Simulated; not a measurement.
# GaHSnBa, r2SCAN: a self-consistent calculation at fixed positions

Program: an electronic-structure code (development build), plane waves with its own PAW datasets. The cell is disordered. It was generated, and needn't be a real material.

## Input

Lengths are in Å, energies in eV and positions fractional. Keys for the starting density, mixing and convergence are left out.

```yaml
crystal:
  lattice:
    - [5.491331, 0.637325, 0.892264]
    - [-0.063726, 4.653979, 0.284958]
    - [-0.15089, 0.899906, 3.971511]
  atoms:
    - { symbol: Ga, position: [0.181605, 0.666518, 0.103615] }
    - { symbol: H, position: [0.01542, 0.180994, 0.305085] }
    - { symbol: Sn, position: [0.169722, 0.256712, 0.738141] }
    - { symbol: Ba, position: [0.632276, 0.851665, 0.408664] }
kpoints:
  mp_grid: { grid: [3, 4, 5], shift: [0.0, 0.5, 0.0] }
magnetization:
  spin_polarized: false
scf:
  occupations: { method: gaussian, width: 0.1729 }
  lower_state_search: "off"
hamiltonian:
  pseudopotentials: { kind: paw }
  xc: r2scan
basis:
  ecutwfc: 500
```

## Result

- Free energy: -15809.3229 eV per cell, -3952.3307 eV per atom (its zero depends on the PAW datasets)
- Energy extrapolated to zero smearing: -15809.3100 eV per cell
- Valence electrons: 38
- k-points at the start of the run: 30
- Spin: not polarised

Electrons near each atom are the smooth valence density's integral over a sphere (radii in Å: Ga 1.40, H 0.66, Sn 1.40, Ba 1.40). The spheres may overlap, only waves up to 11 Å⁻¹ are summed, and the values aren't ionic charges.

| Atom | Electrons |
|---|---|
| Ga 1 | 12.01 |
| H 2 | 0.58 |
| Sn 3 | 12.27 |
| Ba 4 | 7.38 |

Long-wave Fourier components of the smooth valence density, as the integral over the cell of the density times exp(-iG·r), in electrons:

| h k l | d, Å | Re | Im |
|---|---|---|---|
| 1 0 0 | 5.526 | 6.70 | -15.7 |
| 0 1 0 | 4.464 | -2.06 | 2.62 |
| 0 0 1 | 3.884 | 2.99 | 0.20 |
| 1 1 0 | 3.604 | -6.84 | 2.80 |
| 0 1 1 | 3.421 | 9.29 | 5.70 |
| 1 0 1 | 3.372 | 9.06 | -6.26 |
| 1 -1 0 | 3.355 | -0.80 | 10.2 |
| 1 1 1 | 3.144 | 15.5 | -2.27 |
| 1 0 -1 | 3.014 | 0.90 | -10.3 |
| 2 0 0 | 2.763 | -9.17 | -15.7 |
| 1 -1 -1 | 2.720 | -6.52 | -13.0 |
| 0 1 -1 | 2.604 | -16.8 | 3.56 |
| 2 1 0 | 2.430 | 4.17 | 0.33 |
| 1 -1 1 | 2.390 | -8.40 | 8.27 |

This state isn't known to be the ground state.
